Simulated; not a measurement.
# Ba2Cl2Zn2Sb2, r2SCAN: a self-consistent calculation at fixed positions

Program: an electronic-structure code (development build), plane waves with its own PAW datasets. The cell is a known structure type with other elements put in, at an estimated volume. It was generated, and needn't be a real material.

## Input

Lengths are in Å, energies in eV and positions fractional. Keys for the starting density, mixing and convergence are left out.

```yaml
crystal:
  lattice:
    - [4.680489, 0.0, 0.0]
    - [0.0, 4.680489, 0.0]
    - [0.0, 0.0, 10.312409]
  atoms:
    - { symbol: Ba, position: [0.75, 0.75, 0.35079] }
    - { symbol: Ba, position: [0.25, 0.25, 0.64921] }
    - { symbol: Cl, position: [0.25, 0.75, 0.5] }
    - { symbol: Cl, position: [0.75, 0.25, 0.5] }
    - { symbol: Zn, position: [0.25, 0.75, 0.0] }
    - { symbol: Zn, position: [0.75, 0.25, 0.0] }
    - { symbol: Sb, position: [0.25, 0.25, 0.16604] }
    - { symbol: Sb, position: [0.75, 0.75, 0.83396] }
kpoints:
  mp_grid: { grid: [4, 4, 2], shift: [0.0, 0.0, 0.0] }
magnetization:
  spin_polarized: false
scf:
  occupations: { method: fermi_dirac }
  lower_state_search: "off"
hamiltonian:
  pseudopotentials: { kind: paw }
  xc: r2scan
basis:
  ecutwfc: 500
```

## Result

- Free energy: -33755.6193 eV per cell, -4219.4524 eV per atom (its zero depends on the PAW datasets)
- Energy extrapolated to zero smearing: -33755.6031 eV per cell
- Valence electrons: 88
- k-points at the start of the run: 12
- Spin: not polarised

Electrons near each atom are the smooth valence density's integral over a sphere (radii in Å: Ba 1.40, Cl 1.28, Zn 1.40, Sb 1.40). The spheres may overlap, only waves up to 11 Å⁻¹ are summed, and the values aren't ionic charges.

| Atom | Electrons |
|---|---|
| Ba 1 | 7.42 |
| Ba 2 | 7.42 |
| Cl 3 | 6.41 |
| Cl 4 | 6.41 |
| Zn 5 | 10.96 |
| Zn 6 | 10.96 |
| Sb 7 | 13.12 |
| Sb 8 | 13.12 |

Long-wave Fourier components of the smooth valence density, as its integral over the cell times exp(-iG·r), in electrons:

| h k l | d, Å | Re | Im |
|---|---|---|---|
| 0 0 1 | 10.312 | 13.7 | 0.00 |
| 0 0 2 | 5.156 | 15.9 | 0.00 |
| 0 1 1 | 4.262 | -10.7 | 0.00 |
| 0 1 -1 | 4.262 | 10.7 | 0.00 |
| 1 0 1 | 4.262 | -10.7 | 0.00 |
| 1 0 -1 | 4.262 | 10.7 | 0.00 |
| 0 1 2 | 3.466 | -25.6 | 0.00 |
| 0 1 -2 | 3.466 | 25.6 | 0.00 |
| 1 0 2 | 3.466 | -25.6 | 0.00 |
| 1 0 -2 | 3.466 | 25.6 | 0.00 |
| 0 0 3 | 3.438 | -2.05 | 0.00 |
| 1 1 0 | 3.310 | -1.52 | 0.00 |
| 1 -1 0 | 3.310 | 1.52 | 0.00 |
| 1 1 1 | 3.151 | 4.82 | 0.00 |

This state isn't known to be the ground state.
